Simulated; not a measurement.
# LuSi2Ru2, a composed functional: a self-consistent calculation at fixed positions

Program: an electronic-structure code (development build), plane waves with its own PAW datasets. The cell matches entry 1538190 of the Crystallography Open Database, at 1.020 times its volume per atom.

## Input

Lengths are in Å, energies in eV and positions fractional. Keys for the starting density, mixing and convergence are left out.

```yaml
crystal:
  lattice:
    - [0.0, 4.162681, 0.0]
    - [4.162681, 0.0, 0.0]
    - [2.08134, 2.08134, -4.739167]
  atoms:
    - { symbol: Lu, position: [0.0, 0.0, 0.0], spin: 0.0 }
    - { symbol: Si, position: [0.378, 0.378, 0.244], spin: 0.0 }
    - { symbol: Si, position: [0.622, 0.622, 0.756], spin: 0.0 }
    - { symbol: Ru, position: [0.75, 0.25, 0.5], spin: 2.0 }
    - { symbol: Ru, position: [0.25, 0.75, 0.5], spin: 2.0 }
kpoints:
  mp_grid: { grid: [3, 3, 2], shift: [0, 0, 0] }
magnetization:
  spin_polarized: true
scf:
  occupations: { method: fermi_dirac }
hamiltonian:
  pseudopotentials: { kind: paw }
  xc: { preset: r2scan0, exx: 0.214 }
basis:
  ecutwfc: 500
```

## Result

The hybrid ran on the mesh above. Its free energy and density were then corrected to a 5×5×4 mesh, by adding the change that an r2SCAN run showed between the two meshes.

- Free energy: -27801.0911 eV per cell, -5560.2182 eV per atom (its zero depends on the PAW datasets)
- Valence electrons: 65
- k-points at the start of the run: 8
- Spin: collinear, with every site's spin moment under 0.01 μB

Electrons near each atom are the smooth valence density's integral over a sphere (radii in Å: Lu 1.40, Si 1.40, Ru 1.40). The spheres may overlap, only waves up to 11 Å⁻¹ are summed, and the values aren't ionic charges.

| Atom | Electrons |
|---|---|
| Lu 1 | 22.75 |
| Si 2 | 3.98 |
| Si 3 | 3.98 |
| Ru 4 | 15.46 |
| Ru 5 | 15.46 |

Long-wave Fourier components of the smooth valence density, as its integral over the cell times exp(-iG·r), in electrons:

| h k l | d, Å | Re | Im |
|---|---|---|---|
| 0 0 1 | 4.739 | -4.94 | 0.00 |
| 0 1 0 | 3.811 | 16.7 | 0.00 |
| 0 1 1 | 3.811 | 16.7 | 0.00 |
| 1 0 0 | 3.811 | 16.7 | 0.00 |
| 1 0 1 | 3.811 | 16.7 | 0.00 |
| 1 -1 0 | 2.943 | -0.06 | 0.00 |
| 1 1 1 | 2.943 | -0.05 | 0.00 |
| 0 1 2 | 2.517 | 16.0 | 0.00 |
| 0 1 -1 | 2.517 | 16.0 | 0.00 |
| 1 0 2 | 2.517 | 16.0 | 0.00 |
| 1 0 -1 | 2.517 | 16.0 | 0.00 |
| 1 1 0 | 2.500 | 31.2 | 0.00 |
| 1 1 2 | 2.500 | 31.2 | 0.00 |
| 1 -1 1 | 2.500 | 31.2 | 0.00 |

This state isn't known to be the ground state.
